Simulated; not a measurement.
# Na2Au2S2, CAM-B3LYP: a self-consistent calculation at fixed positions

Program: an electronic-structure code (development build), plane waves with its own PAW datasets. The cell is a known structure type with other elements put in, at an estimated volume. It was generated, and needn't be a real material.

## Input

Lengths are in Å, energies in eV and positions fractional. Keys for the starting density, mixing and convergence are left out.

```yaml
crystal:
  lattice:
    - [2.981961, 3.646715, 0.0]
    - [2.981961, -3.646715, 0.0]
    - [0.0, 0.0, -5.925294]
  atoms:
    - { symbol: Na, position: [0.3753, 0.6247, 0.75] }
    - { symbol: Na, position: [0.6247, 0.3753, 0.25] }
    - { symbol: Au, position: [0.0, 0.0, 0.0] }
    - { symbol: Au, position: [0.0, 0.0, 0.5] }
    - { symbol: S, position: [0.8, 0.2, 0.75] }
    - { symbol: S, position: [0.2, 0.8, 0.25] }
kpoints:
  mp_grid: { grid: [3, 3, 2], shift: [0, 0, 0] }
magnetization:
  spin_polarized: false
scf:
  occupations: { method: methfessel_paxton, width: 0.0918 }
hamiltonian:
  pseudopotentials: { kind: paw }
  xc: cam_b3lyp
basis:
  ecutwfc: 420
```

## Result

The hybrid ran on the mesh above. Its free energy and density were then corrected to a 4×4×3 mesh, by adding the change that a BLYP run showed between the two meshes.

- Free energy: -31156.4831 eV per cell, -5192.7472 eV per atom (its zero depends on the PAW datasets)
- Valence electrons: 68
- k-points at the start of the run: 8
- Spin: not polarised

Electrons near each atom are the smooth valence density's integral over a sphere (radii in Å: Na 1.40, Au 1.40, S 1.32). The spheres may overlap, only waves up to 11 Å⁻¹ are summed, and the values aren't ionic charges.

| Atom | Electrons |
|---|---|
| Na 1 | 8.20 |
| Na 2 | 8.20 |
| Au 3 | 18.49 |
| Au 4 | 18.49 |
| S 5 | 6.12 |
| S 6 | 6.12 |

Long-wave Fourier components of the smooth valence density, as the integral over the cell of the density times exp(-iG·r), in electrons:

| h k l | d, Å | Re | Im |
|---|---|---|---|
| 0 1 0 | 4.617 | 22.5 | 0.00 |
| 1 0 0 | 4.617 | 22.5 | 0.00 |
| 1 -1 0 | 3.647 | 21.3 | 0.00 |
| 0 1 1 | 3.642 | -3.36 | 0.00 |
| 0 1 -1 | 3.642 | 3.36 | 0.00 |
| 1 0 1 | 3.642 | 3.36 | 0.00 |
| 1 0 -1 | 3.642 | -3.36 | 0.00 |
| 1 -1 1 | 3.106 | -16.6 | 0.00 |
| 1 -1 -1 | 3.106 | 16.6 | 0.00 |
| 1 1 0 | 2.982 | 41.5 | 0.00 |
| 0 0 2 | 2.963 | 4.59 | 0.00 |
| 0 1 2 | 2.493 | 27.1 | 0.00 |
| 0 1 -2 | 2.493 | 27.1 | 0.00 |
| 1 0 2 | 2.493 | 27.1 | 0.00 |

This state isn't known to be the ground state.
